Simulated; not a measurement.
# Bi3TlSi4, r2SCAN: a self-consistent calculation at fixed positions

Program: an electronic-structure code (development build), plane waves with its own PAW datasets. The cell is a crystal's, with a point defect. It was generated, and needn't be a real material.

## Input

Lengths are in Å, energies in eV and positions fractional. Keys for the starting density, mixing and convergence are left out.

```yaml
crystal:
  lattice:
    - [8.241461, 0.055858, 0.008834]
    - [0.027029, 3.861834, -0.01085]
    - [0.006374, -0.016179, 5.455035]
  atoms:
    - { symbol: Bi, position: [0.179386, 0.235804, 0.403072] }
    - { symbol: Bi, position: [0.333443, 0.754679, 0.891997] }
    - { symbol: Tl, position: [0.6785, 0.238371, 0.117292] }
    - { symbol: Bi, position: [0.823426, 0.746177, 0.60472] }
    - { symbol: Si, position: [0.539603, 0.260941, 0.603811] }
    - { symbol: Si, position: [0.961344, 0.747754, 0.14158] }
    - { symbol: Si, position: [0.037294, 0.261217, 0.88208] }
    - { symbol: Si, position: [0.461006, 0.729288, 0.37294] }
kpoints:
  mp_grid: { grid: [3, 5, 4], shift: [0.0, 0.0, 0.0] }
magnetization:
  spin_polarized: false
scf:
  occupations: { method: fermi_dirac }
  lower_state_search: "off"
hamiltonian:
  pseudopotentials: { kind: paw }
  xc: r2scan
basis:
  ecutwfc: 500
```

## Result

- Free energy: -51243.2712 eV per cell, -6405.4089 eV per atom (its zero depends on the PAW datasets)
- Energy extrapolated to zero smearing: -51243.2148 eV per cell
- Valence electrons: 74
- k-points at the start of the run: 31
- Spin: not polarised

Electrons near each atom are the smooth valence density's integral over a sphere (radii in Å: Bi 1.40, Tl 1.40, Si 1.40). The spheres may overlap, only waves up to 11 Å⁻¹ are summed, and the values aren't ionic charges.

| Atom | Electrons |
|---|---|
| Bi 1 | 12.85 |
| Bi 2 | 12.83 |
| Tl 3 | 11.36 |
| Bi 4 | 12.85 |
| Si 5 | 3.38 |
| Si 6 | 3.31 |
| Si 7 | 3.28 |
| Si 8 | 3.41 |

Long-wave Fourier components of the smooth valence density, as its integral over the cell times exp(-iG·r), in electrons:

| h k l | d, Å | Re | Im |
|---|---|---|---|
| 1 0 0 | 8.241 | -0.04 | -1.17 |
| 0 0 1 | 5.455 | -2.60 | 0.40 |
| 1 0 1 | 4.553 | -8.60 | -1.07 |
| 1 0 -1 | 4.544 | -8.85 | -0.40 |
| 2 0 0 | 4.120 | -16.4 | 2.11 |
| 0 1 0 | 3.861 | 1.03 | 1.27 |
| 1 1 0 | 3.515 | -1.23 | -1.51 |
| 1 -1 0 | 3.478 | 1.31 | 0.31 |
| 2 0 1 | 3.292 | -13.4 | 1.64 |
| 2 0 -1 | 3.284 | 16.6 | 1.34 |
| 0 1 -1 | 3.160 | 16.8 | 2.00 |
| 0 1 1 | 3.143 | -16.2 | 0.54 |
| 1 1 -1 | 2.961 | 18.9 | 0.16 |
| 1 1 1 | 2.949 | 20.3 | -0.60 |

This state isn't known to be the ground state.
